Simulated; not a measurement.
# H2Si2Ga2Ca2, a composed functional: a self-consistent calculation at fixed positions

Program: an electronic-structure code (development build), plane waves with its own PAW datasets. The cell is strained, with displaced atoms. It was generated, and needn't be a real material.

## Input

Lengths are in Å, energies in eV and positions fractional. Keys for the starting density, mixing and convergence are left out.

```yaml
crystal:
  lattice:
    - [4.084554, 0.009272, -4.80462]
    - [-2.057957, 3.358624, -0.020366]
    - [4.17579, 0.007191, 4.882988]
  atoms:
    - { symbol: H, position: [0.360941, 0.288176, 0.279311] }
    - { symbol: H, position: [0.89655, 0.373206, 0.815175] }
    - { symbol: Si, position: [0.446937, 0.689234, 0.869215] }
    - { symbol: Si, position: [0.93805, 0.629109, 0.390905] }
    - { symbol: Ga, position: [0.053997, 0.312386, 0.614161] }
    - { symbol: Ga, position: [0.547675, 0.355709, 0.130612] }
    - { symbol: Ca, position: [0.986958, 0.983647, 0.998315] }
    - { symbol: Ca, position: [0.497096, 0.035235, 0.500181] }
kpoints:
  mp_grid: { grid: [3, 5, 3], shift: [0.0, 0.5, 0.5] }
magnetization:
  spin_polarized: false
scf:
  occupations: { method: fermi_dirac }
  lower_state_search: "off"
hamiltonian:
  pseudopotentials: { kind: paw }
  xc: { exchange: { pbe: 0.11, slater: 0.89 }, correlation: lda }
basis:
  ecutwfc: 420
```

## Result

- Free energy: -12258.8298 eV per cell, -1532.3537 eV per atom (its zero depends on the PAW datasets)
- Energy extrapolated to zero smearing: -12258.8285 eV per cell
- Valence electrons: 56
- k-points at the start of the run: 23
- Spin: not polarised

Electrons near each atom are the smooth valence density's integral over a sphere (radii in Å: H 0.66, Si 1.40, Ga 1.40, Ca 1.40). The spheres may overlap, only waves up to 11 Å⁻¹ are summed, and the values aren't ionic charges.

| Atom | Electrons |
|---|---|
| H 1 | 0.68 |
| H 2 | 0.67 |
| Si 3 | 3.40 |
| Si 4 | 3.45 |
| Ga 5 | 12.43 |
| Ga 6 | 12.40 |
| Ca 7 | 8.49 |
| Ca 8 | 8.48 |

Long-wave Fourier components of the smooth valence density, as its integral over the cell times exp(-iG·r), in electrons:

| h k l | d, Å | Re | Im |
|---|---|---|---|
| 0 0 1 | 5.744 | -0.89 | -0.51 |
| 1 0 0 | 5.658 | -0.09 | 0.11 |
| 1 0 -1 | 4.843 | -7.84 | -7.80 |
| 0 1 -1 | 3.657 | -0.57 | 1.70 |
| 1 -1 0 | 3.633 | 2.61 | -1.17 |
| 1 0 1 | 3.526 | 1.25 | 16.5 |
| 1 -1 1 | 3.513 | -0.57 | -13.7 |
| 0 1 0 | 3.363 | 0.04 | -16.0 |
| 1 0 -2 | 2.953 | 2.57 | -0.45 |
| 2 0 -1 | 2.918 | -0.24 | 1.88 |
| 0 0 2 | 2.872 | 10.3 | -14.9 |
| 0 1 -2 | 2.866 | 27.0 | -7.78 |
| 2 0 0 | 2.829 | 26.2 | -6.97 |
| 2 -1 0 | 2.822 | 11.4 | 16.5 |

This state isn't known to be the ground state.
